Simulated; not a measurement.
# O4Cu4Cs3, r2SCAN: a self-consistent calculation at fixed positions

Program: an electronic-structure code (development build), plane waves with its own PAW datasets. The cell is a crystal's, with a point defect. It was generated, and needn't be a real material.

## Input

Lengths are in Å, energies in eV and positions fractional. Keys for the starting density, mixing and convergence are left out.

```yaml
crystal:
  lattice:
    - [5.982942, -0.002537, 0.037123]
    - [2.993673, -5.239231, 0.02548]
    - [-0.064013, 0.013748, -10.361112]
  atoms:
    - { symbol: O, position: [0.869281, 0.26613, 0.37877] }
    - { symbol: O, position: [0.867104, 0.247021, 0.873189] }
    - { symbol: O, position: [0.117595, 0.751604, 0.118646] }
    - { symbol: O, position: [0.123678, 0.750226, 0.630056] }
    - { symbol: Cu, position: [0.007219, 0.999066, 0.998902] }
    - { symbol: Cu, position: [0.993078, 0.997449, 0.506114] }
    - { symbol: Cu, position: [0.003556, 0.004384, 0.2469] }
    - { symbol: Cu, position: [0.008647, 0.995912, 0.74974] }
    - { symbol: Cs, position: [0.331826, 0.352866, 0.869093] }
    - { symbol: Cs, position: [0.669091, 0.658218, 0.130607] }
    - { symbol: Cs, position: [0.670613, 0.661874, 0.630918] }
kpoints:
  mp_grid: { grid: [4, 4, 2], shift: [0.0, 0.5, 0.5] }
magnetization:
  spin_polarized: false
scf:
  occupations: { method: methfessel_paxton, width: 0.0503 }
  lower_state_search: "off"
hamiltonian:
  pseudopotentials: { kind: paw }
  xc: r2scan
basis:
  ecutwfc: 500
```

## Result

- Free energy: -45856.1052 eV per cell, -4168.7368 eV per atom (its zero depends on the PAW datasets)
- Energy extrapolated to zero smearing: -45856.1044 eV per cell
- Valence electrons: 127
- k-points at the start of the run: 16
- Spin: not polarised

Electrons near each atom are the smooth valence density's integral over a sphere (radii in Å: O 0.95, Cu 1.40, Cs 1.40). The spheres may overlap, only waves up to 11 Å⁻¹ are summed, and the values aren't ionic charges.

| Atom | Electrons |
|---|---|
| O 1 | 5.52 |
| O 2 | 5.65 |
| O 3 | 5.63 |
| O 4 | 5.67 |
| Cu 5 | 19.19 |
| Cu 6 | 18.87 |
| Cu 7 | 18.76 |
| Cu 8 | 19.26 |
| Cs 9 | 6.70 |
| Cs 10 | 6.70 |
| Cs 11 | 6.70 |

Long-wave Fourier components of the smooth valence density, as its integral over the cell times exp(-iG·r), in electrons:

| h k l | d, Å | Re | Im |
|---|---|---|---|
| 0 0 1 | 10.361 | 5.89 | 7.10 |
| 0 1 0 | 5.238 | 58.0 | 5.63 |
| 1 1 0 | 5.197 | 76.3 | -5.76 |
| 1 0 0 | 5.193 | 75.7 | 4.40 |
| 0 0 2 | 5.180 | -1.11 | -7.67 |
| 0 1 -1 | 4.679 | -3.51 | -1.65 |
| 0 1 1 | 4.670 | 0.64 | -3.83 |
| 1 1 -1 | 4.668 | 3.85 | 2.52 |
| 1 0 -1 | 4.660 | -5.42 | -3.87 |
| 1 0 1 | 4.625 | 2.77 | -5.80 |
| 1 1 1 | 4.623 | -5.04 | 2.21 |
| 1 1 -2 | 3.691 | -2.72 | 0.88 |
| 0 1 -2 | 3.688 | -30.4 | 0.27 |
| 1 0 -2 | 3.685 | 3.86 | 1.12 |

This state isn't known to be the ground state.
